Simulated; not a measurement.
# N8, PBE: a self-consistent calculation at fixed positions

Program: an electronic-structure code (development build), plane waves with its own PAW datasets. The cell is strained, with displaced atoms. It was generated, and needn't be a real material.

## Input

Lengths are in Å, energies in eV and positions fractional. Keys for the starting density, mixing and convergence are left out.

```yaml
crystal:
  lattice:
    - [5.60745201, -0.00411617, 0.06870626]
    - [-0.00411617, 5.52205977, 0.06497254]
    - [0.06870626, 0.06497254, 5.57997768]
  atoms:
    - { symbol: "N", position: [0.06075113, 0.05779114, 0.05883257] }
    - { symbol: "N", position: [0.45031184, 0.94433922, 0.55091231] }
    - { symbol: "N", position: [0.55858424, 0.44708119, 0.95073586] }
    - { symbol: "N", position: [0.94734266, 0.55318662, 0.43795258] }
    - { symbol: "N", position: [0.94436655, 0.94667353, 0.94763102] }
    - { symbol: "N", position: [0.5588073, 0.05511934, 0.44693074] }
    - { symbol: "N", position: [0.4466718, 0.55656962, 0.05888524] }
    - { symbol: "N", position: [0.04854609, 0.44299212, 0.55918951] }
kpoints:
  mp_grid: { grid: [3, 3, 3], shift: [0.5, 0.0, 0.5] }
magnetization:
  spin_polarized: false
scf:
  occupations: { method: methfessel_paxton, width: 0.1586 }
  lower_state_search: "off"
hamiltonian:
  pseudopotentials: { kind: paw }
  xc: pbe
basis:
  ecutwfc: 420
```

## Result

- Free energy: -3071.3827 eV per cell, -383.9228 eV per atom (its zero depends on the PAW datasets)
- Energy extrapolated to zero smearing: -3071.3827 eV per cell
- Valence electrons: 40
- k-points at the start of the run: 14
- Spin: not polarised

Electrons near each atom are the smooth valence density's integral over a sphere (radii in Å: N 1.02). The spheres may overlap, only waves up to 11 Å⁻¹ are summed, and the values aren't ionic charges.

| Atom | Electrons |
|---|---|
| N 1 | 5.50 |
| N 2 | 5.84 |
| N 3 | 5.69 |
| N 4 | 5.64 |
| N 5 | 5.50 |
| N 6 | 5.84 |
| N 7 | 5.69 |
| N 8 | 5.63 |

Long-wave Fourier components of the smooth valence density, as its integral over the cell times exp(-iG·r), in electrons:

| h k l | d, Å | Re | Im |
|---|---|---|---|
| 1 0 0 | 5.606 | 0.01 | 0.35 |
| 0 0 1 | 5.578 | 0.05 | -0.54 |
| 0 1 0 | 5.521 | -0.02 | -0.10 |
| 1 0 1 | 4.003 | -0.06 | -0.14 |
| 0 1 1 | 3.971 | -0.11 | 0.14 |
| 1 -1 0 | 3.937 | -0.21 | 0.18 |
| 1 1 0 | 3.930 | -0.13 | -0.42 |
| 1 0 -1 | 3.906 | 0.12 | -0.29 |
| 0 1 -1 | 3.879 | -0.30 | -0.05 |
| 1 1 1 | 3.265 | 22.7 | -0.45 |
| 1 -1 1 | 3.217 | 22.5 | -0.49 |
| 1 -1 -1 | 3.216 | 22.9 | -0.09 |
| 1 1 -1 | 3.163 | 22.2 | -0.06 |
| 2 0 0 | 2.803 | 18.6 | -0.44 |

This state isn't known to be the ground state.
